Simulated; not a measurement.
# La3Mn3Bi3, r2SCAN with spin-orbit coupling: a self-consistent calculation at fixed positions

Program: an electronic-structure code (development build), plane waves with its own PAW datasets. The cell is a known structure type with other elements put in, then strained and with its atoms displaced. It was generated, and needn't be a real material.

## Input

Lengths are in Å, energies in eV and positions fractional. Keys for the starting density, mixing and convergence are left out.

```yaml
crystal:
  lattice:
    - [7.714129, 0.011436, -0.002738]
    - [-3.847161, 6.690348, -0.013934]
    - [-0.001675, -0.010807, 4.729619]
  atoms:
    - { symbol: La, position: [0.405645, 0.990172, 0.029438] }
    - { symbol: La, position: [0.590399, 0.608208, 0.976817] }
    - { symbol: La, position: [0.008701, 0.419523, 0.945874] }
    - { symbol: Mn, position: [0.731288, 0.955686, 0.495246] }
    - { symbol: Mn, position: [0.268708, 0.246621, 0.496375] }
    - { symbol: Mn, position: [0.98528, 0.732815, 0.566817] }
    - { symbol: Bi, position: [0.967755, 0.960926, 0.976567] }
    - { symbol: Bi, position: [0.661033, 0.331514, 0.511178] }
    - { symbol: Bi, position: [0.352045, 0.648905, 0.485444] }
kpoints:
  mp_grid: { grid: [3, 3, 4], shift: [0.5, 0.5, 0.5] }
magnetization:
  noncollinear: true
  spin_orbit: true
scf:
  occupations: { method: fermi_dirac }
hamiltonian:
  pseudopotentials: { kind: paw_fr }
  xc: r2scan
basis:
  ecutwfc: 500
```

## Result

- Free energy: -67588.4604 eV per cell, -7509.8289 eV per atom (its zero depends on the PAW datasets)
- Energy extrapolated to zero smearing: -67588.2034 eV per cell
- Valence electrons: 123
- k-points at the start of the run: 18
- Spin: spinor wavefunctions, with every site's spin moment under 0.01 μB

Electrons near each atom are the smooth valence density's integral over a sphere (radii in Å: La 1.40, Mn 1.40, Bi 1.40). The spheres may overlap, only waves up to 11 Å⁻¹ are summed, and the values aren't ionic charges.

| Atom | Electrons |
|---|---|
| La 1 | 8.16 |
| La 2 | 8.32 |
| La 3 | 8.19 |
| Mn 4 | 14.13 |
| Mn 5 | 14.05 |
| Mn 6 | 14.14 |
| Bi 7 | 13.06 |
| Bi 8 | 13.08 |
| Bi 9 | 13.16 |

Long-wave Fourier components of the smooth valence density, as its integral over the cell times exp(-iG·r), in electrons:

| h k l | d, Å | Re | Im |
|---|---|---|---|
| 0 1 0 | 6.696 | 4.91 | 7.85 |
| 1 0 0 | 6.693 | 2.68 | 3.87 |
| 1 -1 0 | 6.676 | 12.5 | -0.44 |
| 0 0 1 | 4.730 | -28.5 | 8.15 |
| 0 1 -1 | 3.871 | 10.0 | 4.91 |
| 1 1 0 | 3.869 | 2.30 | 17.1 |
| 1 0 -1 | 3.868 | 11.9 | -8.57 |
| 1 -1 1 | 3.862 | 5.53 | 1.30 |
| 1 -2 0 | 3.859 | 17.8 | 6.25 |
| 1 0 1 | 3.857 | 5.97 | 8.79 |
| 2 -1 0 | 3.857 | 7.84 | -13.1 |
| 1 -1 -1 | 3.856 | -4.78 | -0.86 |
| 0 1 1 | 3.855 | 2.78 | -0.46 |
| 0 2 0 | 3.348 | -3.87 | 6.26 |

A later search on this cell and these settings reached a lower state, so the state above isn't the ground state.
